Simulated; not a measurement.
# PdHf2F2, PBEsol +U with spin-orbit coupling: a self-consistent calculation at fixed positions

Program: an electronic-structure code (development build), plane waves with its own PAW datasets. The cell is a known structure type with other elements put in, at an estimated volume. It was generated, and needn't be a real material.

## Input

Lengths are in Å, energies in eV and positions fractional. Keys for the starting density, mixing and convergence are left out.

```yaml
crystal:
  lattice:
    - [0.0, 3.36922, 0.0]
    - [4.235591, 0.0, 0.0]
    - [2.117796, 1.68461, -5.296754]
  atoms:
    - { symbol: Pd, position: [0.0, 0.0, 0.0], spin: 1, spin_axis: [0.35605, 0.28322, -0.89051] }
    - { symbol: Hf, position: [0.265, 0.265, 0.47] }
    - { symbol: Hf, position: [0.735, 0.735, 0.53] }
    - { symbol: F, position: [0.643, 0.143, 0.714] }
    - { symbol: F, position: [0.357, 0.857, 0.286] }
kpoints:
  mp_grid: { grid: [6, 5, 4], shift: [0.0, 0.0, 0.0] }
magnetization:
  noncollinear: true
  spin_orbit: true
scf:
  occupations: { method: fermi_dirac }
hamiltonian:
  pseudopotentials: { kind: paw_fr }
  xc: pbesol
  hubbard:
    projectors: all-electron-ortho-atomic
    sites: [{ species: Pd, l: d, u: 3.43, j: 0.69 }]
basis:
  ecutwfc: 420
```

## Result

- Free energy: -39736.6497 eV per cell, -7947.3299 eV per atom (its zero depends on the PAW datasets)
- Energy extrapolated to zero smearing: -39736.5825 eV per cell
- Valence electrons: 84
- k-points at the start of the run: 62
- Spin: spinor wavefunctions, with every site's spin moment under 0.01 μB

Electrons near each atom are the smooth valence density's integral over a sphere (radii in Å: Pd 1.40, Hf 1.40, F 0.96). The spheres may overlap, only waves up to 11 Å⁻¹ are summed, and the values aren't ionic charges.

| Atom | Electrons |
|---|---|
| Pd 1 | 17.31 |
| Hf 2 | 24.50 |
| Hf 3 | 24.50 |
| F 4 | 6.81 |
| F 5 | 6.81 |

Eigenvalues of the Hubbard occupation matrices (spin and orbital together):

- Pd 1 4d: 0.91 0.91 0.92 0.92 0.97 0.97 0.98 0.98 0.98 0.98

Long-wave Fourier components of the smooth valence density, as its integral over the cell times exp(-iG·r), in electrons:

| h k l | d, Å | Re | Im |
|---|---|---|---|
| 0 0 1 | 5.297 | -31.4 | 0.00 |
| 0 1 1 | 3.933 | 17.4 | 0.00 |
| 0 1 0 | 3.933 | 17.4 | 0.00 |
| 1 0 0 | 3.211 | 2.36 | 0.00 |
| 1 0 1 | 3.211 | 2.36 | 0.00 |
| 0 1 2 | 2.712 | 10.8 | 0.00 |
| 0 1 -1 | 2.712 | 10.8 | 0.00 |
| 0 0 2 | 2.648 | 31.7 | 0.00 |
| 1 1 1 | 2.637 | 32.0 | 0.00 |
| 1 -1 0 | 2.637 | 32.0 | 0.00 |
| 1 0 2 | 2.438 | 26.3 | 0.00 |
| 1 0 -1 | 2.438 | 26.3 | 0.00 |
| 1 1 2 | 2.361 | -17.0 | 0.00 |
| 1 -1 -1 | 2.361 | -17.0 | 0.00 |

This state isn't known to be the ground state.
